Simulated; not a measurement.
# Lu4Zn2Sb4, r2SCAN: a self-consistent calculation at fixed positions

Program: an electronic-structure code (development build), plane waves with its own PAW datasets. The cell is a slab in vacuum. It was generated, and needn't be a real material.

## Input

Lengths are in Å, energies in eV and positions fractional. Keys for the starting density, mixing and convergence are left out.

```yaml
crystal:
  lattice:
    - [7.096057, 0.0, 0.0]
    - [0.067977, -8.876449, 0.0]
    - [0.0, 0.0, 20.39982574]
  atoms:
    - { symbol: Lu, position: [0.460037, 0.477553, 0.48796267] }
    - { symbol: Lu, position: [0.973838, 0.71904, 0.58091057] }
    - { symbol: Lu, position: [0.782202, 0.141504, 0.53453926] }
    - { symbol: Lu, position: [0.286459, 0.042291, 0.55319479] }
    - { symbol: Zn, position: [0.611034, 0.827755, 0.44065138] }
    - { symbol: Zn, position: [0.121793, 0.213406, 0.41667023] }
    - { symbol: Sb, position: [0.030941, 0.908066, 0.44369912] }
    - { symbol: Sb, position: [0.542443, 0.152549, 0.41920544] }
    - { symbol: Sb, position: [0.017188, 0.420031, 0.4949011] }
    - { symbol: Sb, position: [0.465447, 0.737542, 0.58332977] }
kpoints:
  mp_grid: { grid: [3, 2, 1], shift: [0.0, 0.5, 0.0] }
magnetization:
  spin_polarized: false
scf:
  occupations: { method: fermi_dirac }
  lower_state_search: "off"
hamiltonian:
  pseudopotentials: { kind: paw }
  xc: r2scan
efield:
  axis: 3
  dipole_correction: true
  amplitude: -0.097
basis:
  ecutwfc: 500
```

## Result

- Free energy: -91619.8945 eV per cell, -9161.9894 eV per atom (its zero depends on the PAW datasets)
- Energy extrapolated to zero smearing: -91619.7498 eV per cell
- Valence electrons: 184
- k-points at the start of the run: 3
- Spin: not polarised

Electrons near each atom are the smooth valence density's integral over a sphere (radii in Å: Lu 1.40, Zn 1.40, Sb 1.40). The spheres may overlap, only waves up to 11 Å⁻¹ are summed, and the values aren't ionic charges.

| Atom | Electrons |
|---|---|
| Lu 1 | 22.61 |
| Lu 2 | 22.55 |
| Lu 3 | 22.70 |
| Lu 4 | 22.66 |
| Zn 5 | 10.89 |
| Zn 6 | 11.03 |
| Sb 7 | 13.05 |
| Sb 8 | 13.09 |
| Sb 9 | 13.17 |
| Sb 10 | 13.10 |

Long-wave Fourier components of the smooth valence density, as its integral over the cell times exp(-iG·r), in electrons:

| h k l | d, Å | Re | Im |
|---|---|---|---|
| 0 0 1 | 20.400 | -169 | 7.91 |
| 0 0 2 | 10.200 | 131 | -13.8 |
| 0 1 0 | 8.876 | 24.2 | -2.18 |
| 0 1 1 | 8.139 | -37.9 | 3.32 |
| 0 1 -1 | 8.139 | -3.42 | 5.55 |
| 1 0 0 | 7.096 | -0.45 | -5.80 |
| 0 0 3 | 6.800 | -78.9 | 16.6 |
| 1 0 1 | 6.702 | 2.16 | 10.4 |
| 1 0 -1 | 6.702 | -0.46 | -0.74 |
| 0 1 2 | 6.696 | 38.3 | -9.94 |
| 0 1 -2 | 6.696 | -16.2 | -10.7 |
| 1 0 2 | 5.825 | -4.40 | -12.2 |
| 1 0 -2 | 5.825 | 0.20 | 7.52 |
| 1 1 0 | 5.563 | 5.91 | 6.03 |

This state isn't known to be the ground state.
